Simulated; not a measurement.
# SnTl2Cl6Br, a composed functional: a self-consistent calculation at fixed positions

Program: an electronic-structure code (development build), plane waves with its own PAW datasets. The cell is a crystal's, with a point defect. It was generated, and needn't be a real material.

## Input

Lengths are in Å, energies in eV and positions fractional. Keys for the starting density, mixing and convergence are left out.

```yaml
crystal:
  lattice:
    - [-0.035627, 5.04593, 5.007845]
    - [4.926859, -0.059614, 5.031832]
    - [4.949174, 5.092232, -0.081929]
  atoms:
    - { symbol: Sn, position: [0.987434, 0.003152, 0.985988] }
    - { symbol: Tl, position: [0.28014, 0.215086, 0.207646] }
    - { symbol: Tl, position: [0.748096, 0.765076, 0.749559] }
    - { symbol: Cl, position: [0.787061, 0.24834, 0.202744] }
    - { symbol: Cl, position: [0.234619, 0.780199, 0.214962] }
    - { symbol: Cl, position: [0.243868, 0.765612, 0.727307] }
    - { symbol: Cl, position: [0.778664, 0.243714, 0.740898] }
    - { symbol: Cl, position: [0.215542, 0.247652, 0.758078] }
    - { symbol: Cl, position: [0.759159, 0.747354, 0.257269] }
    - { symbol: Br, position: [0.549931, 0.391107, 0.573481] }
kpoints:
  mp_grid: { grid: [3, 3, 3], shift: [0.5, 0.0, 0.0] }
magnetization:
  spin_polarized: false
scf:
  occupations: { method: gaussian, width: 0.0671 }
  lower_state_search: "off"
hamiltonian:
  pseudopotentials: { kind: paw }
  xc: { exchange: { rpw86: 0.83, slater: 0.17 }, correlation: pbe }
basis:
  ecutwfc: 420
```

## Result

- Free energy: -38215.4498 eV per cell, -3821.5450 eV per atom (its zero depends on the PAW datasets)
- Energy extrapolated to zero smearing: -38215.4438 eV per cell
- Valence electrons: 89
- k-points at the start of the run: 14
- Spin: not polarised

Electrons near each atom are the smooth valence density's integral over a sphere (radii in Å: Sn 1.40, Tl 1.40, Cl 1.28, Br 1.40). The spheres may overlap, only waves up to 11 Å⁻¹ are summed, and the values aren't ionic charges.

| Atom | Electrons |
|---|---|
| Sn 1 | 12.59 |
| Tl 2 | 11.07 |
| Tl 3 | 11.06 |
| Cl 4 | 6.32 |
| Cl 5 | 6.22 |
| Cl 6 | 6.23 |
| Cl 7 | 6.54 |
| Cl 8 | 6.31 |
| Cl 9 | 6.21 |
| Br 10 | 6.41 |

Long-wave Fourier components of the smooth valence density, as its integral over the cell times exp(-iG·r), in electrons:

| h k l | d, Å | Re | Im |
|---|---|---|---|
| 0 0 1 | 5.874 | 11.3 | 4.09 |
| 0 1 0 | 5.838 | 12.7 | -3.52 |
| 1 0 0 | 5.804 | 9.06 | 2.57 |
| 1 1 1 | 5.749 | 4.88 | 1.77 |
| 1 0 1 | 5.098 | 5.91 | -1.95 |
| 1 1 0 | 5.060 | 6.72 | -0.86 |
| 0 1 1 | 4.956 | 8.26 | -3.42 |
| 0 1 -1 | 3.629 | 18.3 | 0.15 |
| 1 0 -1 | 3.561 | 19.9 | -3.03 |
| 1 -1 0 | 3.558 | 18.2 | -3.77 |
| 2 1 1 | 3.554 | 20.3 | -0.12 |
| 1 1 2 | 3.548 | 18.8 | 0.00 |
| 1 2 1 | 3.520 | 18.2 | 4.38 |
| 1 0 2 | 3.083 | 1.81 | 4.14 |

This state isn't known to be the ground state.
